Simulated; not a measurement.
# CaS, r2SCAN: a self-consistent calculation at fixed positions

Program: an electronic-structure code (development build), plane waves with its own PAW datasets. The cell is a known structure type with other elements put in, then strained and with its atoms displaced. It was generated, and needn't be a real material.

## Input

Lengths are in Å, energies in eV and positions fractional. Keys for the starting density, mixing and convergence are left out.

```yaml
crystal:
  lattice:
    - [0.009604, 2.988374, 2.991426]
    - [2.97132, 0.023902, 2.977128]
    - [2.97177, 2.974527, 0.023451]
  atoms:
    - { symbol: Ca, position: [0.984633, 0.047346, 0.028888] }
    - { symbol: S, position: [0.545426, 0.508091, 0.47322] }
kpoints:
  mp_grid: { grid: [5, 5, 5], shift: [0.0, 0.5, 0.0] }
magnetization:
  spin_polarized: false
scf:
  occupations: { method: fermi_dirac }
  lower_state_search: "off"
hamiltonian:
  pseudopotentials: { kind: paw }
  xc: r2scan
basis:
  ecutwfc: 500
```

## Result

- Free energy: -2732.1940 eV per cell, -1366.0970 eV per atom (its zero depends on the PAW datasets)
- Energy extrapolated to zero smearing: -2732.1940 eV per cell
- Valence electrons: 16
- k-points at the start of the run: 63
- Spin: not polarised

Electrons near each atom are the smooth valence density's integral over a sphere (radii in Å: Ca 1.40, S 1.32). The spheres may overlap, only waves up to 11 Å⁻¹ are summed, and the values aren't ionic charges.

| Atom | Electrons |
|---|---|
| Ca 1 | 8.35 |
| S 2 | 5.36 |

Long-wave Fourier components of the smooth valence density, as the integral over the cell of the density times exp(-iG·r), in electrons:

| h k l | d, Å | Re | Im |
|---|---|---|---|
| 1 1 1 | 3.451 | 2.43 | -1.77 |
| 1 0 0 | 3.436 | 2.95 | 1.56 |
| 0 0 1 | 3.415 | 2.79 | -1.69 |
| 0 1 0 | 3.414 | 2.58 | -1.65 |
| 1 1 0 | 2.972 | 7.95 | -1.99 |
| 1 0 1 | 2.969 | 8.16 | -0.78 |
| 0 1 1 | 2.967 | 7.53 | -2.22 |
| 2 1 1 | 2.114 | 4.60 | -1.52 |
| 1 2 1 | 2.103 | 3.91 | -2.62 |
| 1 1 2 | 2.102 | 4.19 | -2.05 |
| 1 0 -1 | 2.097 | 4.52 | 0.64 |
| 1 -1 0 | 2.095 | 4.44 | 1.25 |
| 0 1 -1 | 2.087 | 4.69 | -0.64 |
| 2 2 1 | 1.800 | 2.21 | -1.51 |

This state isn't known to be the ground state.
